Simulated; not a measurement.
# Bi4Sb2Ga, PBE0: a self-consistent calculation at fixed positions

Program: an electronic-structure code (development build), plane waves with its own PAW datasets. The cell is a crystal's, with a point defect. It was generated, and needn't be a real material.

## Input

Lengths are in Å, energies in eV and positions fractional. Keys for the starting density, mixing and convergence are left out.

```yaml
crystal:
  lattice:
    - [2.177596, 3.794564, 0.07424]
    - [-2.039416, 3.714786, 0.015804]
    - [0.137884, -2.339472, 13.451079]
  atoms:
    - { symbol: Bi, position: [0.131151, 0.179257, 0.440875] }
    - { symbol: Bi, position: [0.854559, 0.850645, 0.581925] }
    - { symbol: Bi, position: [0.3128, 0.32541, 0.859413] }
    - { symbol: Bi, position: [0.720843, 0.723421, 0.129203] }
    - { symbol: Sb, position: [0.000344, 0.9374, 0.035721] }
    - { symbol: Sb, position: [0.361503, 0.501544, 0.279168] }
    - { symbol: Ga, position: [0.553124, 0.566608, 0.694821] }
kpoints:
  mp_grid: { grid: [3, 3, 1], shift: [0, 0, 0] }
magnetization:
  spin_polarized: false
scf:
  occupations: { method: fermi_dirac }
hamiltonian:
  pseudopotentials: { kind: paw }
  xc: pbe0
basis:
  ecutwfc: 420
```

## Result

The hybrid ran on the mesh above. Its free energy and density were then corrected to a 5×5×2 mesh, by adding the change that a PBE run showed between the two meshes.

- Free energy: -66344.7534 eV per cell, -9477.8219 eV per atom (its zero depends on the PAW datasets)
- Valence electrons: 103
- k-points at the start of the run: 5
- Spin: not polarised

Electrons near each atom are the smooth valence density's integral over a sphere (radii in Å: Bi 1.40, Sb 1.40, Ga 1.40). The spheres may overlap, only waves up to 11 Å⁻¹ are summed, and the values aren't ionic charges.

| Atom | Electrons |
|---|---|
| Bi 1 | 12.78 |
| Bi 2 | 12.88 |
| Bi 3 | 12.66 |
| Bi 4 | 13.05 |
| Sb 5 | 13.30 |
| Sb 6 | 12.98 |
| Ga 7 | 11.75 |

Long-wave Fourier components of the smooth valence density, as its integral over the cell times exp(-iG·r), in electrons:

| h k l | d, Å | Re | Im |
|---|---|---|---|
| 0 0 1 | 13.475 | 0.26 | -3.01 |
| 0 0 2 | 6.737 | 3.37 | -11.1 |
| 0 0 3 | 4.492 | 1.31 | -3.56 |
| 1 0 0 | 3.729 | 1.17 | -3.44 |
| 1 1 -1 | 3.728 | 1.99 | 7.46 |
| 1 1 0 | 3.704 | 2.24 | 9.32 |
| 1 0 -1 | 3.648 | 3.37 | 6.76 |
| 0 1 0 | 3.599 | -6.03 | 8.04 |
| 0 1 -1 | 3.568 | -1.73 | 6.24 |
| 1 0 1 | 3.543 | -3.48 | -4.55 |
| 1 1 -2 | 3.491 | -3.42 | 2.15 |
| 1 1 1 | 3.434 | 0.68 | 6.98 |
| 0 1 1 | 3.393 | 5.05 | 2.95 |
| 0 0 4 | 3.369 | -5.33 | -6.07 |

This state isn't known to be the ground state.
